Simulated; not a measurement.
# AuMn, PBEsol: a self-consistent calculation at fixed positions

Program: an electronic-structure code (development build), plane waves with its own PAW datasets. The cell is a known structure type with other elements put in, at an estimated volume. It was generated, and needn't be a real material.

## Input

Lengths are in Å, energies in eV and positions fractional. Keys for the starting density, mixing and convergence are left out.

```yaml
crystal:
  lattice:
    - [3.337728, 0.0, 0.0]
    - [0.0, 3.337728, 0.0]
    - [0.0, 0.0, 3.337728]
  atoms:
    - { symbol: Au, position: [0.5, 0.5, 0.5] }
    - { symbol: Mn, position: [0.0, 0.0, 0.0] }
kpoints:
  mp_grid: { grid: [5, 5, 5], shift: [0.0, 0.0, 0.0] }
magnetization:
  spin_polarized: false
scf:
  occupations: { method: fermi_dirac }
  lower_state_search: "off"
hamiltonian:
  pseudopotentials: { kind: paw }
  xc: pbesol
basis:
  ecutwfc: 420
```

## Result

- Free energy: -16873.4595 eV per cell, -8436.7298 eV per atom (its zero depends on the PAW datasets)
- Energy extrapolated to zero smearing: -16873.3567 eV per cell
- Valence electrons: 34
- k-points at the start of the run: 10
- Spin: not polarised

Electrons near each atom are the smooth valence density's integral over a sphere (radii in Å: Au 1.40, Mn 1.40). The spheres may overlap, only waves up to 11 Å⁻¹ are summed, and the values aren't ionic charges.

| Atom | Electrons |
|---|---|
| Au 1 | 17.73 |
| Mn 2 | 13.98 |

Long-wave Fourier components of the smooth valence density, as its integral over the cell times exp(-iG·r), in electrons:

| h k l | d, Å | Re | Im |
|---|---|---|---|
| 0 0 1 | 3.338 | -1.77 | 0.00 |
| 0 1 0 | 3.338 | -1.77 | 0.00 |
| 1 0 0 | 3.338 | -1.77 | 0.00 |
| 0 1 1 | 2.360 | 17.7 | 0.00 |
| 0 1 -1 | 2.360 | 17.7 | 0.00 |
| 1 0 1 | 2.360 | 17.7 | 0.00 |
| 1 0 -1 | 2.360 | 17.7 | 0.00 |
| 1 1 0 | 2.360 | 17.7 | 0.00 |
| 1 -1 0 | 2.360 | 17.7 | 0.00 |
| 1 1 1 | 1.927 | 0.64 | 0.00 |
| 1 1 -1 | 1.927 | 0.64 | 0.00 |
| 1 -1 1 | 1.927 | 0.64 | 0.00 |
| 1 -1 -1 | 1.927 | 0.64 | 0.00 |
| 0 0 2 | 1.669 | 11.1 | 0.00 |

This state isn't known to be the ground state.
